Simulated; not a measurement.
# As4Th2, a composed functional: a self-consistent calculation at fixed positions

Program: an electronic-structure code (development build), plane waves with its own PAW datasets. The cell matches entry 9008345 of the Crystallography Open Database, at 0.992 times its volume per atom.

## Input

Lengths are in Å, energies in eV and positions fractional. Keys for the starting density, mixing and convergence are left out.

```yaml
crystal:
  lattice:
    - [4.074503, 0.0, 0.0]
    - [0.0, 4.074503, 0.0]
    - [0.0, 0.0, 8.550873]
  atoms:
    - { symbol: As, position: [0.0, 0.0, 0.0] }
    - { symbol: As, position: [0.5, 0.5, 0.0] }
    - { symbol: As, position: [0.5, 0.0, 0.64] }
    - { symbol: As, position: [0.0, 0.5, 0.36] }
    - { symbol: Th, position: [0.5, 0.0, 0.28] }
    - { symbol: Th, position: [0.0, 0.5, 0.72] }
kpoints:
  mp_grid: { grid: [3, 3, 1], shift: [0, 0, 0] }
magnetization:
  spin_polarized: false
scf:
  occupations: { method: fermi_dirac }
hamiltonian:
  pseudopotentials: { kind: paw }
  xc: { exchange: pbe, correlation: pbe, exx: { coeff: 0.334 } }
basis:
  ecutwfc: 420
```

## Result

The hybrid ran on the mesh above. Its free energy and density were then corrected to a 5×5×2 mesh, by adding the change that a PBE run showed between the two meshes.

- Free energy: -45901.6818 eV per cell, -7650.2803 eV per atom (its zero depends on the PAW datasets)
- Valence electrons: 84
- k-points at the start of the run: 3
- Spin: not polarised

Electrons near each atom are the smooth valence density's integral over a sphere (radii in Å: As 1.40, Th 1.40). The spheres may overlap, only waves up to 11 Å⁻¹ are summed, and the values aren't ionic charges.

| Atom | Electrons |
|---|---|
| As 1 | 13.96 |
| As 2 | 13.96 |
| As 3 | 14.30 |
| As 4 | 14.30 |
| Th 5 | 8.47 |
| Th 6 | 8.47 |

Long-wave Fourier components of the smooth valence density, as its integral over the cell times exp(-iG·r), in electrons:

| h k l | d, Å | Re | Im |
|---|---|---|---|
| 0 0 1 | 8.551 | 6.27 | 0.00 |
| 0 0 2 | 4.275 | 7.28 | 0.00 |
| 0 1 1 | 3.678 | 0.00 | 7.15 |
| 0 1 -1 | 3.678 | 0.00 | -7.15 |
| 1 0 1 | 3.678 | 0.00 | -7.15 |
| 1 0 -1 | 3.678 | 0.00 | 7.15 |
| 0 1 2 | 2.950 | 0.00 | -17.0 |
| 0 1 -2 | 2.950 | 0.00 | 17.0 |
| 1 0 2 | 2.950 | 0.00 | 17.0 |
| 1 0 -2 | 2.950 | 0.00 | -17.0 |
| 1 1 0 | 2.881 | -6.91 | 0.00 |
| 1 -1 0 | 2.881 | -6.91 | 0.00 |
| 0 0 3 | 2.850 | 39.7 | 0.00 |
| 1 1 1 | 2.730 | 32.0 | 0.00 |

This state isn't known to be the ground state.
